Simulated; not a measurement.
# Al, a composed functional: a self-consistent calculation at fixed positions

Program: an electronic-structure code (development build), plane waves with its own PAW datasets. The system is an isolated atom, molecule or cluster in a periodic box.

## Input

Lengths are in Å, energies in eV and positions fractional. Keys for the starting density, mixing and convergence are left out.

```yaml
crystal:
  lattice:
    - [9.172773, 0.0, 0.0]
    - [0.0, 11.007429, 0.0]
    - [0.0, 0.0, 11.672783]
  atoms:
    - { symbol: Al, position: [0.627291, 0.108226, 0.591351] }
kpoints:
  mp_grid: { grid: [1, 1, 1], shift: [0.0, 0.0, 0.0] }
magnetization:
  spin_polarized: false
scf:
  occupations: { method: methfessel_paxton, width: 0.1134 }
  lower_state_search: "off"
hamiltonian:
  pseudopotentials: { kind: paw }
  xc: { exchange: r2scan, correlation: pbe }
basis:
  ecutwfc: 500
```

## Result

- Free energy: -536.0936 eV per cell, -536.0936 eV per atom (its zero depends on the PAW datasets)
- Energy extrapolated to zero smearing: -536.0814 eV per cell
- Valence electrons: 3
- k-points at the start of the run: 1
- Spin: not polarised

Electrons near each atom are the smooth valence density's integral over a sphere (radii in Å: Al 1.40). The spheres may overlap, only waves up to 11 Å⁻¹ are summed, and the values aren't ionic charges.

| Atom | Electrons |
|---|---|
| Al 1 | 1.50 |

Long-wave Fourier components of the smooth valence density, as its integral over the cell times exp(-iG·r), in electrons:

| h k l | d, Å | Re | Im |
|---|---|---|---|
| 0 0 1 | 11.673 | -2.22 | 1.44 |
| 0 1 0 | 11.007 | 2.02 | -1.64 |
| 1 0 0 | 9.173 | -1.69 | 1.74 |
| 0 1 1 | 8.008 | -0.72 | 2.19 |
| 0 1 -1 | 8.008 | -2.29 | 0.24 |
| 1 0 1 | 7.212 | 0.42 | -2.10 |
| 1 0 -1 | 7.212 | 2.09 | -0.48 |
| 1 1 0 | 7.047 | -0.19 | 2.10 |
| 1 -1 0 | 7.047 | -2.10 | 0.25 |
| 1 1 1 | 6.033 | -0.87 | -1.65 |
| 1 1 -1 | 6.033 | 1.15 | -1.47 |
| 1 -1 1 | 6.033 | 1.44 | -1.19 |
| 1 -1 -1 | 6.033 | 1.68 | 0.82 |
| 0 0 2 | 5.836 | 0.75 | -1.67 |

A later search on this cell and these settings reached a state 77 meV per atom lower, so the state above isn't the ground state.
